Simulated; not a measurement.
# Ti6C4Al2, PBE: a self-consistent calculation at fixed positions

Program: an electronic-structure code (development build), plane waves with its own PAW datasets. The cell is strained, with displaced atoms. It was generated, and needn't be a real material.

## Input

Lengths are in Å, energies in eV and positions fractional. Keys for the starting density, mixing and convergence are left out.

```yaml
crystal:
  lattice:
    - [1.592399, 2.701045, -0.043135]
    - [-1.492726, 2.643499, -0.042944]
    - [-0.001162, -0.303009, 19.371281]
  atoms:
    - { symbol: Ti, position: [0.984675, 0.958968, 0.987021] }
    - { symbol: Ti, position: [0.994758, 0.992685, 0.491983] }
    - { symbol: C, position: [0.395818, 0.280754, 0.570526] }
    - { symbol: C, position: [0.639459, 0.605635, 0.072171] }
    - { symbol: C, position: [0.400078, 0.328846, 0.941807] }
    - { symbol: C, position: [0.695495, 0.591943, 0.421832] }
    - { symbol: Ti, position: [0.330643, 0.357933, 0.124715] }
    - { symbol: Ti, position: [0.719125, 0.64634, 0.649173] }
    - { symbol: Ti, position: [0.370648, 0.318867, 0.360463] }
    - { symbol: Ti, position: [0.713792, 0.713366, 0.881087] }
    - { symbol: Al, position: [0.98669, 0.988655, 0.241142] }
    - { symbol: Al, position: [0.860858, 0.990473, 0.748989] }
kpoints:
  mp_grid: { grid: [7, 7, 1], shift: [0.5, 0.0, 0.5] }
magnetization:
  spin_polarized: false
scf:
  occupations: { method: cold, width: 0.0168 }
  lower_state_search: "off"
hamiltonian:
  pseudopotentials: { kind: paw }
  xc: pbe
basis:
  ecutwfc: 420
```

## Result

- Free energy: -17080.0524 eV per cell, -1423.3377 eV per atom (its zero depends on the PAW datasets)
- Energy extrapolated to zero smearing: -17080.0524 eV per cell
- Valence electrons: 94
- k-points at the start of the run: 25
- Spin: not polarised

Electrons near each atom are the smooth valence density's integral over a sphere (radii in Å: Ti 1.40, C 1.06, Al 1.40). The spheres may overlap, only waves up to 11 Å⁻¹ are summed, and the values aren't ionic charges.

| Atom | Electrons |
|---|---|
| Ti 1 | 11.95 |
| Ti 2 | 11.10 |
| C 3 | 3.58 |
| C 4 | 3.91 |
| C 5 | 4.28 |
| C 6 | 3.90 |
| Ti 7 | 11.47 |
| Ti 8 | 11.02 |
| Ti 9 | 11.19 |
| Ti 10 | 11.35 |
| Al 11 | 2.07 |
| Al 12 | 2.23 |

Long-wave Fourier components of the smooth valence density, as its integral over the cell times exp(-iG·r), in electrons:

| h k l | d, Å | Re | Im |
|---|---|---|---|
| 0 0 1 | 19.364 | 2.80 | 0.02 |
| 0 0 2 | 9.682 | 22.5 | 2.71 |
| 0 0 3 | 6.455 | 5.93 | -0.44 |
| 0 0 4 | 4.841 | -16.7 | 8.85 |
| 0 0 5 | 3.873 | -9.19 | 3.25 |
| 0 0 6 | 3.227 | 12.3 | 4.39 |
| 0 0 7 | 2.766 | -5.63 | 5.26 |
| 1 0 0 | 2.715 | -2.27 | 4.71 |
| 1 0 -1 | 2.694 | 14.6 | -3.55 |
| 1 0 1 | 2.683 | -15.5 | 3.36 |
| 1 1 0 | 2.670 | -3.48 | 7.35 |
| 1 1 -1 | 2.656 | -12.3 | 7.38 |
| 1 1 1 | 2.634 | 9.79 | -0.90 |
| 0 1 0 | 2.628 | -3.63 | 1.07 |

This state isn't known to be the ground state.
